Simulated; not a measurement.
# S4GeHgCu2, r2SCAN: a self-consistent calculation at fixed positions

Program: an electronic-structure code (development build), plane waves with its own PAW datasets. The cell is strained, with displaced atoms. It was generated, and needn't be a real material.

## Input

Lengths are in Å, energies in eV and positions fractional. Keys for the starting density, mixing and convergence are left out.

```yaml
crystal:
  lattice:
    - [-0.055724, 5.390061, -0.067455]
    - [5.30144, -0.055724, -0.02109]
    - [2.643117, 2.731966, -5.12771]
  atoms:
    - { symbol: S, position: [0.422986, 0.407495, 0.71369] }
    - { symbol: S, position: [0.580066, 0.095795, 0.283199] }
    - { symbol: S, position: [0.848076, 0.83732, 0.76007] }
    - { symbol: S, position: [0.144723, 0.59945, 0.265969] }
    - { symbol: Ge, position: [0.5021, 0.524197, 0.972865] }
    - { symbol: Hg, position: [0.997247, 0.986034, 0.000192] }
    - { symbol: Cu, position: [0.718449, 0.252371, 0.51994] }
    - { symbol: Cu, position: [0.233128, 0.750598, 0.542291] }
kpoints:
  mp_grid: { grid: [4, 4, 4], shift: [0.5, 0.5, 0.5] }
magnetization:
  spin_polarized: true
scf:
  occupations: { method: fermi_dirac }
hamiltonian:
  pseudopotentials: { kind: paw }
  xc: r2scan
basis:
  ecutwfc: 500
```

## Result

- Free energy: -35017.6385 eV per cell, -4377.2048 eV per atom (its zero depends on the PAW datasets)
- Energy extrapolated to zero smearing: -35017.6383 eV per cell
- Valence electrons: 96
- k-points at the start of the run: 32
- Spin: collinear, with every site's spin moment under 0.01 μB

Electrons near each atom are the smooth valence density's integral over a sphere (radii in Å: S 1.32, Ge 1.40, Hg 1.40, Cu 1.40). The spheres may overlap, only waves up to 11 Å⁻¹ are summed, and the values aren't ionic charges.

| Atom | Electrons |
|---|---|
| S 1 | 5.84 |
| S 2 | 5.59 |
| S 3 | 5.91 |
| S 4 | 5.52 |
| Ge 5 | 13.61 |
| Hg 6 | 18.77 |
| Cu 7 | 19.04 |
| Cu 8 | 19.20 |

Long-wave Fourier components of the smooth valence density, as the integral over the cell of the density times exp(-iG·r), in electrons:

| h k l | d, Å | Re | Im |
|---|---|---|---|
| 0 0 1 | 5.082 | -7.23 | 8.53 |
| 1 0 1 | 4.811 | 7.33 | -1.31 |
| 0 1 1 | 4.716 | 1.72 | 1.36 |
| 1 0 0 | 4.711 | 0.56 | 0.40 |
| 0 1 0 | 4.684 | 3.18 | 4.53 |
| 1 -1 0 | 3.819 | -6.09 | -4.64 |
| 1 1 1 | 3.740 | -6.22 | 3.67 |
| 1 -1 1 | 3.071 | 52.5 | 11.7 |
| 1 1 2 | 3.046 | 50.4 | -14.8 |
| 1 -1 -1 | 3.036 | 49.1 | -1.32 |
| 1 1 0 | 2.979 | 49.5 | 13.4 |
| 1 0 2 | 2.901 | -1.73 | -1.18 |
| 0 1 2 | 2.866 | 6.51 | -1.74 |
| 0 1 -1 | 2.844 | 6.22 | 5.71 |

This state isn't known to be the ground state.
